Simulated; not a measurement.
# OBiCa3, a composed functional: a self-consistent calculation at fixed positions

Program: an electronic-structure code (development build), plane waves with its own PAW datasets. The cell is a crystal's, with a point defect. It was generated, and needn't be a real material.

## Input

Lengths are in Å, energies in eV and positions fractional. Keys for the starting density, mixing and convergence are left out.

```yaml
crystal:
  lattice:
    - [4.834611, 0.02618, 0.068389]
    - [0.02618, 4.854399, 0.042763]
    - [0.068389, 0.042763, 4.753115]
  atoms:
    - { symbol: O, position: [0.487937, 0.504774, 0.49916] }
    - { symbol: Bi, position: [0.006604, 0.00805, 0.018974] }
    - { symbol: Ca, position: [0.014613, 0.516622, 0.512261] }
    - { symbol: Ca, position: [0.473713, 0.97298, 0.510255] }
    - { symbol: Ca, position: [0.508443, 0.501302, 0.992318] }
kpoints:
  mp_grid: { grid: [4, 4, 4], shift: [0.0, 0.0, 0.0] }
magnetization:
  spin_polarized: false
scf:
  occupations: { method: methfessel_paxton, width: 0.1577 }
  lower_state_search: "off"
hamiltonian:
  pseudopotentials: { kind: paw }
  xc:
    exchange: { pbe: { weight: 1.0, kappa: 0.647, mu: 0.1964 } }
    correlation: lda
basis:
  ecutwfc: 420
```

## Result

- Free energy: -18518.0255 eV per cell, -3703.6051 eV per atom (its zero depends on the PAW datasets)
- Energy extrapolated to zero smearing: -18518.0259 eV per cell
- Valence electrons: 51
- k-points at the start of the run: 36
- Spin: not polarised

Electrons near each atom are the smooth valence density's integral over a sphere (radii in Å: O 0.95, Bi 1.40, Ca 1.40). The spheres may overlap, only waves up to 11 Å⁻¹ are summed, and the values aren't ionic charges.

| Atom | Electrons |
|---|---|
| O 1 | 5.69 |
| Bi 2 | 13.07 |
| Ca 3 | 8.60 |
| Ca 4 | 8.60 |
| Ca 5 | 8.59 |

Long-wave Fourier components of the smooth valence density, as its integral over the cell times exp(-iG·r), in electrons:

| h k l | d, Å | Re | Im |
|---|---|---|---|
| 0 1 0 | 4.854 | -1.57 | 1.75 |
| 1 0 0 | 4.833 | -1.40 | -2.47 |
| 0 0 1 | 4.751 | -1.56 | 0.04 |
| 1 1 0 | 3.443 | 8.21 | -1.83 |
| 1 0 1 | 3.437 | 7.71 | 0.67 |
| 0 1 1 | 3.425 | 7.56 | -3.69 |
| 1 -1 0 | 3.407 | 7.68 | 0.28 |
| 0 1 -1 | 3.366 | 7.79 | -0.82 |
| 1 0 -1 | 3.341 | 7.42 | 3.15 |
| 1 1 1 | 2.832 | 18.5 | -1.85 |
| 1 -1 1 | 2.779 | 18.6 | -1.96 |
| 1 -1 -1 | 2.759 | 18.4 | 0.76 |
| 1 1 -1 | 2.745 | 17.9 | 0.85 |
| 0 2 0 | 2.427 | 23.5 | -0.33 |

This state isn't known to be the ground state.
